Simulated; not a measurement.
# Ca2F2Zn2Sb2, PBE: a self-consistent calculation at fixed positions

Program: an electronic-structure code (development build), plane waves with its own PAW datasets. The cell is a known structure type with other elements put in, at an estimated volume. It was generated, and needn't be a real material.

## Input

Lengths are in Å, energies in eV and positions fractional. Keys for the starting density, mixing and convergence are left out.

```yaml
crystal:
  lattice:
    - [4.27273, 0.0, 0.0]
    - [0.0, 4.27273, 0.0]
    - [0.0, 0.0, 9.414003]
  atoms:
    - { symbol: Ca, position: [0.75, 0.75, 0.35079] }
    - { symbol: Ca, position: [0.25, 0.25, 0.64921] }
    - { symbol: F, position: [0.25, 0.75, 0.5] }
    - { symbol: F, position: [0.75, 0.25, 0.5] }
    - { symbol: Zn, position: [0.25, 0.75, 0.0] }
    - { symbol: Zn, position: [0.75, 0.25, 0.0] }
    - { symbol: Sb, position: [0.25, 0.25, 0.16604] }
    - { symbol: Sb, position: [0.75, 0.75, 0.83396] }
kpoints:
  mp_grid: { grid: [4, 4, 2], shift: [0.0, 0.0, 0.5] }
magnetization:
  spin_polarized: false
scf:
  occupations: { method: fermi_dirac, width: 0.0528 }
  lower_state_search: "off"
hamiltonian:
  pseudopotentials: { kind: paw }
  xc: pbe
basis:
  ecutwfc: 420
```

## Result

- Free energy: -24864.8787 eV per cell, -3108.1098 eV per atom (its zero depends on the PAW datasets)
- Energy extrapolated to zero smearing: -24864.8701 eV per cell
- Valence electrons: 88
- k-points at the start of the run: 6
- Spin: not polarised

Electrons near each atom are the smooth valence density's integral over a sphere (radii in Å: Ca 1.40, F 0.96, Zn 1.40, Sb 1.40). The spheres may overlap, only waves up to 11 Å⁻¹ are summed, and the values aren't ionic charges.

| Atom | Electrons |
|---|---|
| Ca 1 | 8.27 |
| Ca 2 | 8.27 |
| F 3 | 6.68 |
| F 4 | 6.68 |
| Zn 5 | 11.37 |
| Zn 6 | 11.37 |
| Sb 7 | 13.33 |
| Sb 8 | 13.33 |

Long-wave Fourier components of the smooth valence density, as its integral over the cell times exp(-iG·r), in electrons:

| h k l | d, Å | Re | Im |
|---|---|---|---|
| 0 0 1 | 9.414 | 12.6 | 0.00 |
| 0 0 2 | 4.707 | 17.0 | 0.00 |
| 0 1 1 | 3.891 | -7.92 | 0.00 |
| 0 1 -1 | 3.891 | 7.92 | 0.00 |
| 1 0 1 | 3.891 | -7.92 | 0.00 |
| 1 0 -1 | 3.891 | 7.92 | 0.00 |
| 0 1 2 | 3.164 | -27.3 | 0.00 |
| 0 1 -2 | 3.164 | 27.3 | 0.00 |
| 1 0 2 | 3.164 | -27.3 | 0.00 |
| 1 0 -2 | 3.164 | 27.3 | 0.00 |
| 0 0 3 | 3.138 | -1.58 | 0.00 |
| 1 1 0 | 3.021 | -1.07 | 0.00 |
| 1 -1 0 | 3.021 | 1.07 | 0.00 |
| 1 1 1 | 2.877 | 3.40 | 0.00 |

This state isn't known to be the ground state.
